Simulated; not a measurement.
# ErCr3B2, PBE: a self-consistent calculation at fixed positions

Program: an electronic-structure code (development build), plane waves with its own PAW datasets. The cell is a known structure type with other elements put in, at an estimated volume. It was generated, and needn't be a real material.

## Input

Lengths are in Å, energies in eV and positions fractional. Keys for the starting density, mixing and convergence are left out.

```yaml
crystal:
  lattice:
    - [2.64919636, 4.57354775, 0.0]
    - [2.64919636, -4.57354775, 0.0]
    - [0.01870933, 0.0, -3.06248716]
  atoms:
    - { symbol: Er, position: [0.0, 0.0, 0.0] }
    - { symbol: Cr, position: [0.5, 0.5, 0.5] }
    - { symbol: Cr, position: [0.5, 0.0, 0.5] }
    - { symbol: Cr, position: [0.0, 0.5, 0.5] }
    - { symbol: B, position: [0.336, 0.664, 0.0] }
    - { symbol: B, position: [0.664, 0.336, 0.0] }
kpoints:
  mp_grid: { grid: [4, 4, 6], shift: [0.5, 0.5, 0.5] }
magnetization:
  spin_polarized: true
scf:
  occupations: { method: fermi_dirac }
hamiltonian:
  pseudopotentials: { kind: paw }
  xc: pbe
basis:
  ecutwfc: 420
```

## Result

- Free energy: -22532.7378 eV per cell, -3755.4563 eV per atom (its zero depends on the PAW datasets)
- Energy extrapolated to zero smearing: -22532.6052 eV per cell
- Valence electrons: 70
- k-points at the start of the run: 48 (the crystal's symmetry wasn't imposed)
- Spin: collinear
- Total spin moment of the cell: about 6.0 μB

Electrons near each atom are the smooth valence density's integral over a sphere (radii in Å: Er 1.40, Cr 1.40, B 1.15). The spheres may overlap, only waves up to 11 Å⁻¹ are summed, and the values aren't ionic charges. The spin moments are the program's own, from other spheres that don't overlap.

| Atom | Electrons | Spin moment, μB |
|---|---|---|
| Er 1 | 20.09 | 2.76 |
| Cr 2 | 13.90 | 0.88 |
| Cr 3 | 13.84 | 0.94 |
| Cr 4 | 13.84 | 0.94 |
| B 5 | 3.07 | -0.06 |
| B 6 | 3.07 | -0.06 |

Long-wave Fourier components of the smooth valence density, as its integral over the cell times exp(-iG·r), in electrons:

| h k l | d, Å | Re | Im |
|---|---|---|---|
| 0 1 0 | 4.585 | 4.04 | 0.00 |
| 1 0 0 | 4.585 | 4.04 | 0.00 |
| 1 -1 0 | 4.574 | 4.24 | 0.00 |
| 0 0 1 | 3.062 | -11.0 | 0.00 |
| 1 1 0 | 2.649 | 6.94 | 0.00 |
| 1 -2 0 | 2.643 | 6.92 | 0.00 |
| 2 -1 0 | 2.643 | 6.92 | 0.00 |
| 0 1 1 | 2.553 | 20.1 | 0.00 |
| 1 0 1 | 2.553 | 20.1 | 0.00 |
| 1 -1 1 | 2.545 | 20.1 | 0.00 |
| 1 -1 -1 | 2.545 | 20.1 | 0.00 |
| 0 1 -1 | 2.540 | 20.0 | 0.00 |
| 1 0 -1 | 2.540 | 20.0 | 0.00 |
| 0 2 0 | 2.292 | 33.5 | 0.00 |

This state isn't known to be the ground state. An open f shell has many self-consistent states, and a run often ends in a higher one.
